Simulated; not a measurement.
# Ag5Ba2LaS6, r2SCAN: a self-consistent calculation at fixed positions

Program: an electronic-structure code (development build), plane waves with its own PAW datasets. The cell is a slab in vacuum. It was generated, and needn't be a real material.

## Input

Lengths are in Å, energies in eV and positions fractional. Keys for the starting density, mixing and convergence are left out.

```yaml
crystal:
  lattice:
    - [11.254675, 0.0, 0.0]
    - [-0.037702, 4.375158, 0.0]
    - [0.0, 0.0, 22.75908163]
  atoms:
    - { symbol: Ag, position: [0.778048, 0.676011, 0.54301727] }
    - { symbol: Ag, position: [0.289097, 0.694595, 0.5174195] }
    - { symbol: Ag, position: [0.032663, 0.675701, 0.5299284] }
    - { symbol: Ba, position: [0.295408, 0.177747, 0.38236475] }
    - { symbol: Ba, position: [0.712597, 0.710105, 0.37664021] }
    - { symbol: La, position: [0.532258, 0.185155, 0.53167079] }
    - { symbol: S, position: [0.950405, 0.691197, 0.62335979] }
    - { symbol: S, position: [0.115042, 0.687301, 0.43247231] }
    - { symbol: S, position: [0.600012, 0.668444, 0.61486808] }
    - { symbol: S, position: [0.4679, 0.692077, 0.45046489] }
    - { symbol: Ag, position: [0.988291, 0.186374, 0.43925418] }
    - { symbol: Ag, position: [0.083049, 0.177091, 0.62032672] }
    - { symbol: S, position: [0.768201, 0.20706, 0.47704052] }
    - { symbol: S, position: [0.299133, 0.181862, 0.58255914] }
kpoints:
  mp_grid: { grid: [2, 4, 1], shift: [0.5, 0.0, 0.0] }
magnetization:
  spin_polarized: false
scf:
  occupations: { method: fermi_dirac }
hamiltonian:
  pseudopotentials: { kind: paw }
  xc: r2scan
basis:
  ecutwfc: 500
```

## Result

- Free energy: -61658.3402 eV per cell, -4404.1672 eV per atom (its zero depends on the PAW datasets)
- Energy extrapolated to zero smearing: -61658.2276 eV per cell
- Valence electrons: 162
- k-points at the start of the run: 4
- Spin: not polarised

Electrons near each atom are the smooth valence density's integral over a sphere (radii in Å: Ag 1.40, Ba 1.40, La 1.40, S 1.32). The spheres may overlap, only waves up to 11 Å⁻¹ are summed, and the values aren't ionic charges.

| Atom | Electrons |
|---|---|
| Ag 1 | 18.01 |
| Ag 2 | 18.04 |
| Ag 3 | 18.19 |
| Ba 4 | 7.31 |
| Ba 5 | 7.30 |
| La 6 | 8.13 |
| S 7 | 5.24 |
| S 8 | 5.36 |
| S 9 | 5.17 |
| S 10 | 5.38 |
| Ag 11 | 17.97 |
| Ag 12 | 17.91 |
| S 13 | 5.32 |
| S 14 | 5.23 |

Long-wave Fourier components of the smooth valence density, as its integral over the cell times exp(-iG·r), in electrons:

| h k l | d, Å | Re | Im |
|---|---|---|---|
| 0 0 1 | 22.759 | -142 | 11.5 |
| 0 0 2 | 11.380 | 93.2 | -19.0 |
| 1 0 0 | 11.254 | 34.8 | -8.63 |
| 1 0 1 | 10.088 | -27.3 | 16.0 |
| 1 0 -1 | 10.088 | -32.5 | -1.33 |
| 1 0 2 | 8.002 | 14.6 | -14.1 |
| 1 0 -2 | 8.002 | 20.6 | 6.05 |
| 0 0 3 | 7.586 | -40.0 | 19.9 |
| 1 0 3 | 6.291 | -2.57 | 2.76 |
| 1 0 -3 | 6.291 | -3.86 | -2.37 |
| 0 0 4 | 5.690 | 4.10 | -15.7 |
| 2 0 0 | 5.627 | 7.09 | -8.33 |
| 2 0 1 | 5.463 | 3.11 | 11.0 |
| 2 0 -1 | 5.463 | -14.6 | -2.33 |

This state isn't known to be the ground state.
